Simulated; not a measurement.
# Be3NF3, r2SCAN: a self-consistent calculation at fixed positions

Program: an electronic-structure code (development build), plane waves with its own PAW datasets. The cell is a known structure type with other elements put in, then strained and with its atoms displaced. It was generated, and needn't be a real material.

## Input

Lengths are in Å, energies in eV and positions fractional. Keys for the starting density, mixing and convergence are left out.

```yaml
crystal:
  lattice:
    - [3.733662, -0.001484, -0.004153]
    - [-0.001484, 3.740706, -0.000646]
    - [-0.004153, -0.000646, 3.722993]
  atoms:
    - { symbol: Be, position: [0.978343, 0.519722, 0.523419] }
    - { symbol: Be, position: [0.526202, 0.987339, 0.513977] }
    - { symbol: Be, position: [0.512596, 0.499676, 0.968554] }
    - { symbol: "N", position: [0.520314, 0.518868, 0.526927] }
    - { symbol: F, position: [0.491555, 0.969806, 0.035189] }
    - { symbol: F, position: [0.971203, 0.494915, 0.987875] }
    - { symbol: F, position: [0.003408, 0.979586, 0.505441] }
kpoints:
  mp_grid: { grid: [5, 5, 5], shift: [0.5, 0.5, 0.5] }
magnetization:
  spin_polarized: false
scf:
  occupations: { method: fermi_dirac }
  lower_state_search: "off"
hamiltonian:
  pseudopotentials: { kind: paw }
  xc: r2scan
basis:
  ecutwfc: 500
```

## Result

- Free energy: -3100.8503 eV per cell, -442.9786 eV per atom (its zero depends on the PAW datasets)
- Energy extrapolated to zero smearing: -3100.8503 eV per cell
- Valence electrons: 32
- k-points at the start of the run: 63
- Spin: not polarised

Electrons near each atom are the smooth valence density's integral over a sphere (radii in Å: Be 1.31, N 1.02, F 0.96). The spheres may overlap, only waves up to 11 Å⁻¹ are summed, and the values aren't ionic charges.

| Atom | Electrons |
|---|---|
| Be 1 | 3.21 |
| Be 2 | 2.96 |
| Be 3 | 3.26 |
| N 4 | 5.23 |
| F 5 | 6.82 |
| F 6 | 6.84 |
| F 7 | 6.83 |

Long-wave Fourier components of the smooth valence density, as its integral over the cell times exp(-iG·r), in electrons:

| h k l | d, Å | Re | Im |
|---|---|---|---|
| 0 1 0 | 3.741 | 0.95 | 2.39 |
| 1 0 0 | 3.734 | 1.03 | 1.49 |
| 0 0 1 | 3.723 | 0.99 | 0.41 |
| 1 -1 0 | 2.644 | -2.00 | -0.91 |
| 1 1 0 | 2.642 | -1.93 | -2.61 |
| 1 0 -1 | 2.639 | -1.88 | -0.80 |
| 0 1 -1 | 2.639 | -2.41 | 1.68 |
| 0 1 1 | 2.638 | -2.16 | -2.35 |
| 1 0 1 | 2.633 | -2.33 | 1.33 |
| 1 -1 -1 | 2.157 | -15.1 | -0.60 |
| 1 1 -1 | 2.156 | -14.6 | -3.02 |
| 1 -1 1 | 2.154 | -14.7 | 1.82 |
| 1 1 1 | 2.152 | -14.7 | -0.66 |
| 0 2 0 | 1.870 | 12.6 | 2.10 |

This state isn't known to be the ground state.
